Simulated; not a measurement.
# Mg4Ni4Ge4, a composed functional: a self-consistent calculation at fixed positions

Program: an electronic-structure code (development build), plane waves with its own PAW datasets. The cell is a slab in vacuum. It was generated, and needn't be a real material.

## Input

Lengths are in Å, energies in eV and positions fractional. Keys for the starting density, mixing and convergence are left out.

```yaml
crystal:
  lattice:
    - [4.185462, 0.0, 0.0]
    - [-0.490463, 7.28821, 0.0]
    - [0.0, 0.0, 22.87996317]
  atoms:
    - { symbol: Mg, position: [0.287378, 0.698124, 0.37432632] }
    - { symbol: Mg, position: [0.6813, 0.198983, 0.53301223] }
    - { symbol: Mg, position: [0.273879, 0.830727, 0.5194474] }
    - { symbol: Mg, position: [0.704391, 0.32494, 0.3715041] }
    - { symbol: Ni, position: [0.225795, 0.456748, 0.45396859] }
    - { symbol: Ni, position: [0.789505, 0.961386, 0.42652668] }
    - { symbol: Ni, position: [0.287973, 0.037104, 0.62849591] }
    - { symbol: Ni, position: [0.69339, 0.567687, 0.54879434] }
    - { symbol: Ge, position: [0.301065, 0.168849, 0.44068825] }
    - { symbol: Ge, position: [0.670066, 0.618134, 0.46639292] }
    - { symbol: Ge, position: [0.267923, 0.341415, 0.57332003] }
    - { symbol: Ge, position: [0.711909, 0.939194, 0.6059194] }
kpoints:
  mp_grid: { grid: [4, 3, 1], shift: [0.0, 0.0, 0.0] }
magnetization:
  spin_polarized: false
scf:
  occupations: { method: fermi_dirac }
  lower_state_search: "off"
hamiltonian:
  pseudopotentials: { kind: paw }
  xc: { exchange: r2scan, correlation: pbe }
efield:
  axis: 3
  dipole_correction: true
basis:
  ecutwfc: 500
```

## Result

- Free energy: -48286.0819 eV per cell, -4023.8402 eV per atom (its zero depends on the PAW datasets)
- Energy extrapolated to zero smearing: -48285.9483 eV per cell
- Valence electrons: 168
- k-points at the start of the run: 7
- Spin: not polarised

Electrons near each atom are the smooth valence density's integral over a sphere (radii in Å: Mg 1.40, Ni 1.38, Ge 1.40). The spheres may overlap, only waves up to 11 Å⁻¹ are summed, and the values aren't ionic charges.

| Atom | Electrons |
|---|---|
| Mg 1 | 8.76 |
| Mg 2 | 9.22 |
| Mg 3 | 8.85 |
| Mg 4 | 8.76 |
| Ni 5 | 17.94 |
| Ni 6 | 17.34 |
| Ni 7 | 17.70 |
| Ni 8 | 17.95 |
| Ge 9 | 13.16 |
| Ge 10 | 13.79 |
| Ge 11 | 12.91 |
| Ge 12 | 13.23 |

Long-wave Fourier components of the smooth valence density, as the integral over the cell of the density times exp(-iG·r), in electrons:

| h k l | d, Å | Re | Im |
|---|---|---|---|
| 0 0 1 | 22.880 | -146 | 1.13 |
| 0 0 2 | 11.440 | 90.5 | -0.22 |
| 0 0 3 | 7.627 | -27.7 | -3.71 |
| 0 1 0 | 7.288 | 3.20 | -6.09 |
| 0 1 1 | 6.944 | 4.12 | 19.4 |
| 0 1 -1 | 6.944 | 0.35 | -9.97 |
| 0 1 2 | 6.147 | -17.7 | -19.0 |
| 0 1 -2 | 6.147 | -12.7 | 16.8 |
| 0 0 4 | 5.720 | -17.7 | 9.61 |
| 0 1 3 | 5.269 | 29.3 | 3.23 |
| 0 1 -3 | 5.269 | 26.2 | -9.65 |
| 0 0 5 | 4.576 | 35.1 | -14.6 |
| 0 1 4 | 4.500 | -31.4 | 19.3 |
| 0 1 -4 | 4.500 | -32.5 | -5.56 |

This state isn't known to be the ground state. Spin polarisation was switched off, and a magnetic state may lie much lower.
